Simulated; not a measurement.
# Sr4Si4N8, r2SCAN: a self-consistent calculation at fixed positions

Program: an electronic-structure code (development build), plane waves with its own PAW datasets. The cell is a known structure type with other elements put in, at an estimated volume. It was generated, and needn't be a real material.

## Input

Lengths are in Å, energies in eV and positions fractional. Keys for the starting density, mixing and convergence are left out.

```yaml
crystal:
  lattice:
    - [5.542083, 0.0, 0.0]
    - [2.771042, -5.616889, 0.0]
    - [0.0, 0.0, -7.500492]
  atoms:
    - { symbol: Sr, position: [0.33556, 0.32888, 0.93477] }
    - { symbol: Sr, position: [0.16444, 0.67112, 0.43477] }
    - { symbol: Sr, position: [0.66444, 0.67112, 0.06523] }
    - { symbol: Sr, position: [0.83556, 0.32888, 0.56523] }
    - { symbol: Si, position: [0.04941, 0.90118, 0.85955] }
    - { symbol: Si, position: [0.45059, 0.09882, 0.35955] }
    - { symbol: Si, position: [0.95059, 0.09882, 0.14045] }
    - { symbol: Si, position: [0.54941, 0.90118, 0.64045] }
    - { symbol: "N", position: [0.3981, 0.2038, 0.5808] }
    - { symbol: "N", position: [0.1019, 0.7962, 0.0808] }
    - { symbol: "N", position: [0.6019, 0.7962, 0.4192] }
    - { symbol: "N", position: [0.8981, 0.2038, 0.9192] }
    - { symbol: "N", position: [0.34777, 0.80446, 0.75] }
    - { symbol: "N", position: [0.15223, 0.19554, 0.25] }
    - { symbol: "N", position: [0.65223, 0.19554, 0.25] }
    - { symbol: "N", position: [0.84777, 0.80446, 0.75] }
kpoints:
  mp_grid: { grid: [4, 3, 3], shift: [0.5, 0.5, 0.5] }
magnetization:
  spin_polarized: false
scf:
  occupations: { method: fermi_dirac }
  lower_state_search: "off"
hamiltonian:
  pseudopotentials: { kind: paw }
  xc: r2scan
basis:
  ecutwfc: 500
```

## Result

- Free energy: -19877.0298 eV per cell, -1242.3144 eV per atom (its zero depends on the PAW datasets)
- Energy extrapolated to zero smearing: -19877.0298 eV per cell
- Valence electrons: 96
- k-points at the start of the run: 12
- Spin: not polarised

Electrons near each atom are the smooth valence density's integral over a sphere (radii in Å: Sr 1.40, Si 1.40, N 1.02). The spheres may overlap, only waves up to 11 Å⁻¹ are summed, and the values aren't ionic charges.

| Atom | Electrons |
|---|---|
| Sr 1 | 8.01 |
| Sr 2 | 8.01 |
| Sr 3 | 8.01 |
| Sr 4 | 8.01 |
| Si 5 | 5.97 |
| Si 6 | 5.97 |
| Si 7 | 5.97 |
| Si 8 | 5.97 |
| N 9 | 5.15 |
| N 10 | 5.15 |
| N 11 | 5.15 |
| N 12 | 5.15 |
| N 13 | 5.20 |
| N 14 | 5.20 |
| N 15 | 5.20 |
| N 16 | 5.20 |

Long-wave Fourier components of the smooth valence density, as the integral over the cell of the density times exp(-iG·r), in electrons:

| h k l | d, Å | Re | Im |
|---|---|---|---|
| 0 1 0 | 5.617 | 5.74 | 0.00 |
| 0 1 1 | 4.496 | -2.83 | 0.00 |
| 0 1 -1 | 4.496 | 2.83 | 0.00 |
| 1 0 1 | 4.143 | 4.95 | 0.00 |
| 1 0 -1 | 4.143 | 4.95 | 0.00 |
| 1 1 1 | 4.143 | 4.95 | 0.00 |
| 1 1 -1 | 4.143 | 4.95 | 0.00 |
| 0 0 2 | 3.750 | 6.65 | 0.00 |
| 0 1 2 | 3.119 | -9.68 | 0.00 |
| 0 1 -2 | 3.119 | -9.68 | 0.00 |
| 1 0 2 | 2.994 | 5.20 | 0.00 |
| 1 0 -2 | 2.994 | -5.20 | 0.00 |
| 1 1 2 | 2.994 | -5.20 | 0.00 |
| 1 1 -2 | 2.994 | 5.20 | 0.00 |

This state isn't known to be the ground state.
